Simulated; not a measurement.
# La2Ge2Mg2, r2SCAN: a self-consistent calculation at fixed positions

Program: an electronic-structure code (development build), plane waves with its own PAW datasets. The cell is a known structure type with other elements put in, then strained and with its atoms displaced. It was generated, and needn't be a real material.

## Input

Lengths are in Å, energies in eV and positions fractional. Keys for the starting density, mixing and convergence are left out.

```yaml
crystal:
  lattice:
    - [4.571132, 0.0056, 0.00255]
    - [0.0056, 4.437716, -0.013569]
    - [0.004208, -0.022394, 7.29544]
  atoms:
    - { symbol: La, position: [0.751335, 0.244228, 0.497142] }
    - { symbol: La, position: [0.252939, 0.767044, 0.484776] }
    - { symbol: Ge, position: [0.232284, 0.267706, 0.760928] }
    - { symbol: Ge, position: [0.775831, 0.733506, 0.240866] }
    - { symbol: Mg, position: [0.295355, 0.265787, 0.183062] }
    - { symbol: Mg, position: [0.773941, 0.757431, 0.859558] }
kpoints:
  mp_grid: { grid: [4, 4, 3], shift: [0.0, 0.0, 0.0] }
magnetization:
  spin_polarized: false
scf:
  occupations: { method: fermi_dirac }
  lower_state_search: "off"
hamiltonian:
  pseudopotentials: { kind: paw }
  xc: r2scan
basis:
  ecutwfc: 500
```

## Result

- Free energy: -24988.4501 eV per cell, -4164.7417 eV per atom (its zero depends on the PAW datasets)
- Energy extrapolated to zero smearing: -24988.3920 eV per cell
- Valence electrons: 70
- k-points at the start of the run: 26
- Spin: not polarised

Electrons near each atom are the smooth valence density's integral over a sphere (radii in Å: La 1.40, Ge 1.40, Mg 1.40). The spheres may overlap, only waves up to 11 Å⁻¹ are summed, and the values aren't ionic charges.

| Atom | Electrons |
|---|---|
| La 1 | 8.49 |
| La 2 | 8.51 |
| Ge 3 | 12.95 |
| Ge 4 | 13.11 |
| Mg 5 | 8.86 |
| Mg 6 | 8.73 |

Long-wave Fourier components of the smooth valence density, as its integral over the cell times exp(-iG·r), in electrons:

| h k l | d, Å | Re | Im |
|---|---|---|---|
| 0 0 1 | 7.295 | -6.84 | -2.35 |
| 1 0 0 | 4.571 | 2.07 | 0.14 |
| 0 1 0 | 4.438 | -1.98 | -0.01 |
| 1 0 1 | 3.876 | 8.71 | 4.11 |
| 1 0 -1 | 3.872 | -8.51 | -0.65 |
| 0 1 -1 | 3.802 | -10.2 | 0.90 |
| 0 1 1 | 3.781 | 8.08 | 2.58 |
| 0 0 2 | 3.648 | -17.5 | 3.33 |
| 1 1 0 | 3.188 | -25.2 | 4.30 |
| 1 -1 0 | 3.180 | 25.1 | -2.72 |
| 1 1 -1 | 2.925 | -17.4 | 2.08 |
| 1 -1 1 | 2.921 | 10.5 | -1.23 |
| 1 1 1 | 2.917 | -13.7 | 2.54 |
| 1 -1 -1 | 2.910 | 20.9 | -0.37 |

This state isn't known to be the ground state.
